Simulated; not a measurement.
# Sb2Na2Ti2As, PBE with spin-orbit coupling: a self-consistent calculation at fixed positions

Program: an electronic-structure code (development build), plane waves with its own PAW datasets. The cell is a known structure type with other elements put in, at an estimated volume. It was generated, and needn't be a real material.

## Input

Lengths are in Å, energies in eV and positions fractional. Keys for the starting density, mixing and convergence are left out.

```yaml
crystal:
  lattice:
    - [0.0, 4.247126, 0.0]
    - [4.247126, 0.0, 0.0]
    - [2.123563, 2.123563, -8.467417]
  atoms:
    - { symbol: Sb, position: [0.12149, 0.12149, 0.75702] }
    - { symbol: Sb, position: [0.87851, 0.87851, 0.24298] }
    - { symbol: Na, position: [0.3188, 0.3188, 0.3624] }
    - { symbol: Na, position: [0.6812, 0.6812, 0.6376] }
    - { symbol: Ti, position: [0.5, 0.0, 0.0], spin: 1, spin_axis: [0.23637, 0.23637, -0.94248] }
    - { symbol: Ti, position: [0.0, 0.5, 0.0], spin: -1, spin_axis: [0.23637, 0.23637, -0.94248] }
    - { symbol: As, position: [0.5, 0.5, 0.0] }
kpoints:
  mp_grid: { grid: [5, 5, 2], shift: [0.5, 0.5, 0.0] }
magnetization:
  noncollinear: true
  spin_orbit: true
scf:
  occupations: { method: gaussian, width: 0.0249 }
hamiltonian:
  pseudopotentials: { kind: paw_fr }
  xc: pbe
basis:
  ecutwfc: 420
```

## Result

- Free energy: -25802.4813 eV per cell, -3686.0688 eV per atom (its zero depends on the PAW datasets)
- Energy extrapolated to zero smearing: -25802.4808 eV per cell
- Valence electrons: 87
- k-points at the start of the run: 18
- Spin: spinor wavefunctions
- Total spin moment of the cell: about (-0.6, 0.6, 0.0) μB

Electrons near each atom are the smooth valence density's integral over a sphere (radii in Å: Sb 1.40, Na 1.40, Ti 1.40, As 1.40). The spheres may overlap, only waves up to 11 Å⁻¹ are summed, and the values aren't ionic charges. The spin moments are the program's own, under a smooth weight round each atom that overlaps its neighbours', so an atom can show some of a neighbour's spin and they needn't add up to the total.

| Atom | Electrons | Spin moment (x, y, z), μB |
|---|---|---|
| Sb 1 | 13.20 | 0.00, 0.00, 0.00 |
| Sb 2 | 13.20 | 0.00, 0.00, 0.00 |
| Na 3 | 8.28 | 0.00, 0.00, 0.00 |
| Na 4 | 8.28 | 0.00, 0.00, 0.00 |
| Ti 5 | 11.60 | -0.21, 0.21, 0.00 |
| Ti 6 | 11.60 | -0.21, 0.21, 0.00 |
| As 7 | 15.43 | -0.03, 0.03, 0.00 |

Long-wave Fourier components of the smooth valence density, as its integral over the cell times exp(-iG·r), in electrons:

| h k l | d, Å | Re | Im |
|---|---|---|---|
| 0 0 1 | 8.467 | 26.7 | 0.00 |
| 0 0 2 | 4.234 | 5.52 | 0.00 |
| 0 1 0 | 4.120 | -2.20 | 0.00 |
| 0 1 1 | 4.120 | -2.20 | 0.00 |
| 1 0 0 | 4.120 | -2.20 | 0.00 |
| 1 0 1 | 4.120 | -2.20 | 0.00 |
| 0 1 2 | 3.394 | -10.5 | 0.00 |
| 0 1 -1 | 3.394 | -10.5 | 0.00 |
| 1 0 2 | 3.394 | -10.5 | 0.00 |
| 1 0 -1 | 3.394 | -10.5 | 0.00 |
| 1 1 1 | 3.003 | 26.6 | 0.00 |
| 1 -1 0 | 3.003 | 26.6 | 0.00 |
| 1 1 0 | 2.830 | -11.9 | 0.00 |
| 1 1 2 | 2.830 | -11.9 | 0.00 |

This state isn't known to be the ground state.
